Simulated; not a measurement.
# Si6Nb3, r2SCAN: a self-consistent calculation at fixed positions

Program: an electronic-structure code (development build), plane waves with its own PAW datasets. The cell matches entry 1539276 of the Crystallography Open Database, at 0.982 times its volume per atom.

## Input

Lengths are in Å, energies in eV and positions fractional. Keys for the starting density, mixing and convergence are left out.

```yaml
crystal:
  lattice:
    - [4.76540534, 0.0, 0.0]
    - [-2.38270267, 4.12696627, 0.0]
    - [0.0, 0.0, 6.54969874]
  atoms:
    - { symbol: Si, position: [0.167, 0.334, 0.0] }
    - { symbol: Si, position: [0.833, 0.167, 0.66667] }
    - { symbol: Si, position: [0.666, 0.833, 0.33333] }
    - { symbol: Si, position: [0.833, 0.666, 0.0] }
    - { symbol: Si, position: [0.167, 0.833, 0.66667] }
    - { symbol: Si, position: [0.334, 0.167, 0.33333] }
    - { symbol: Nb, position: [0.5, 0.0, 0.0] }
    - { symbol: Nb, position: [0.5, 0.5, 0.66667] }
    - { symbol: Nb, position: [0.0, 0.5, 0.33333] }
kpoints:
  mp_grid: { grid: [4, 4, 3], shift: [0.0, 0.0, 0.5] }
magnetization:
  spin_polarized: false
scf:
  occupations: { method: gaussian, width: 0.183 }
  lower_state_search: "off"
hamiltonian:
  pseudopotentials: { kind: paw }
  xc: r2scan
basis:
  ecutwfc: 500
```

## Result

- Free energy: -17530.0019 eV per cell, -1947.7780 eV per atom (its zero depends on the PAW datasets)
- Energy extrapolated to zero smearing: -17529.9785 eV per cell
- Valence electrons: 63
- k-points at the start of the run: 8
- Spin: not polarised

Electrons near each atom are the smooth valence density's integral over a sphere (radii in Å: Si 1.40, Nb 1.40). The spheres may overlap, only waves up to 11 Å⁻¹ are summed, and the values aren't ionic charges.

| Atom | Electrons |
|---|---|
| Si 1 | 3.68 |
| Si 2 | 3.68 |
| Si 3 | 3.68 |
| Si 4 | 3.68 |
| Si 5 | 3.68 |
| Si 6 | 3.68 |
| Nb 7 | 11.66 |
| Nb 8 | 11.66 |
| Nb 9 | 11.66 |

Long-wave Fourier components of the smooth valence density, as its integral over the cell times exp(-iG·r), in electrons:

| h k l | d, Å | Re | Im |
|---|---|---|---|
| 0 1 0 | 4.127 | -6.99 | 0.00 |
| 1 0 0 | 4.127 | -6.99 | 0.00 |
| 1 -1 0 | 4.127 | -6.99 | 0.00 |
| 0 1 1 | 3.492 | 12.8 | 0.00 |
| 0 1 -1 | 3.492 | 12.8 | 0.00 |
| 1 0 1 | 3.492 | -6.42 | -11.1 |
| 1 0 -1 | 3.492 | -6.42 | 11.1 |
| 1 -1 1 | 3.492 | -6.42 | 11.1 |
| 1 -1 -1 | 3.492 | -6.42 | -11.1 |
| 0 1 2 | 2.565 | 9.95 | 0.00 |
| 0 1 -2 | 2.565 | 9.95 | 0.00 |
| 1 0 2 | 2.565 | -4.97 | 8.61 |
| 1 0 -2 | 2.565 | -4.97 | -8.61 |
| 1 -1 2 | 2.565 | -4.97 | -8.61 |

This state isn't known to be the ground state.
